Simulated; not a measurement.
# Tl2Ta, a composed functional: a self-consistent calculation at fixed positions

Program: an electronic-structure code (development build), plane waves with its own PAW datasets. The cell is a slab in vacuum. It was generated, and needn't be a real material.

## Input

Lengths are in Å, energies in eV and positions fractional. Keys for the starting density, mixing and convergence are left out.

```yaml
crystal:
  lattice:
    - [9.039934, 0.0, 0.0]
    - [-0.898714, -5.764345, 0.0]
    - [0.0, 0.0, 11.258043]
  atoms:
    - { symbol: Tl, position: [0.142291, 0.402375, 0.067933] }
    - { symbol: Tl, position: [0.476457, 0.745073, 0.067484] }
    - { symbol: Ta, position: [0.808175, 0.061199, 0.069349] }
kpoints:
  mp_grid: { grid: [2, 3, 1], shift: [0.5, 0.0, 0.0] }
magnetization:
  spin_polarized: false
scf:
  occupations: { method: fermi_dirac }
  lower_state_search: "off"
hamiltonian:
  pseudopotentials: { kind: paw }
  xc: { exchange: { rpbe: 0.78, pbe: 0.22 }, correlation: pbe }
basis:
  ecutwfc: 420
```

## Result

- Free energy: -32845.1356 eV per cell, -10948.3785 eV per atom (its zero depends on the PAW datasets)
- Energy extrapolated to zero smearing: -32844.8982 eV per cell
- Valence electrons: 39
- k-points at the start of the run: 3
- Spin: not polarised

Electrons near each atom are the smooth valence density's integral over a sphere (radii in Å: Tl 1.40, Ta 1.40). The spheres may overlap, only waves up to 11 Å⁻¹ are summed, and the values aren't ionic charges.

| Atom | Electrons |
|---|---|
| Tl 1 | 11.16 |
| Tl 2 | 11.16 |
| Ta 3 | 10.69 |

Long-wave Fourier components of the smooth valence density, as its integral over the cell times exp(-iG·r), in electrons:

| h k l | d, Å | Re | Im |
|---|---|---|---|
| 0 0 1 | 11.258 | 33.5 | -15.3 |
| 1 0 0 | 8.932 | -0.06 | 0.12 |
| 1 0 1 | 6.997 | -0.04 | -0.07 |
| 1 0 -1 | 6.997 | -0.21 | -0.04 |
| 0 1 0 | 5.764 | 0.66 | 0.60 |
| 0 0 2 | 5.629 | 20.7 | -23.9 |
| 1 -1 0 | 5.224 | -2.04 | 30.3 |
| 0 1 1 | 5.131 | 0.66 | 0.28 |
| 0 1 -1 | 5.131 | 0.26 | 0.88 |
| 1 0 2 | 4.762 | -0.29 | -0.23 |
| 1 0 -2 | 4.762 | -0.12 | -0.35 |
| 1 -1 1 | 4.739 | 10.3 | 27.2 |
| 1 -1 -1 | 4.739 | -13.8 | 25.6 |
| 1 1 0 | 4.535 | -1.17 | -0.01 |

This state isn't known to be the ground state.
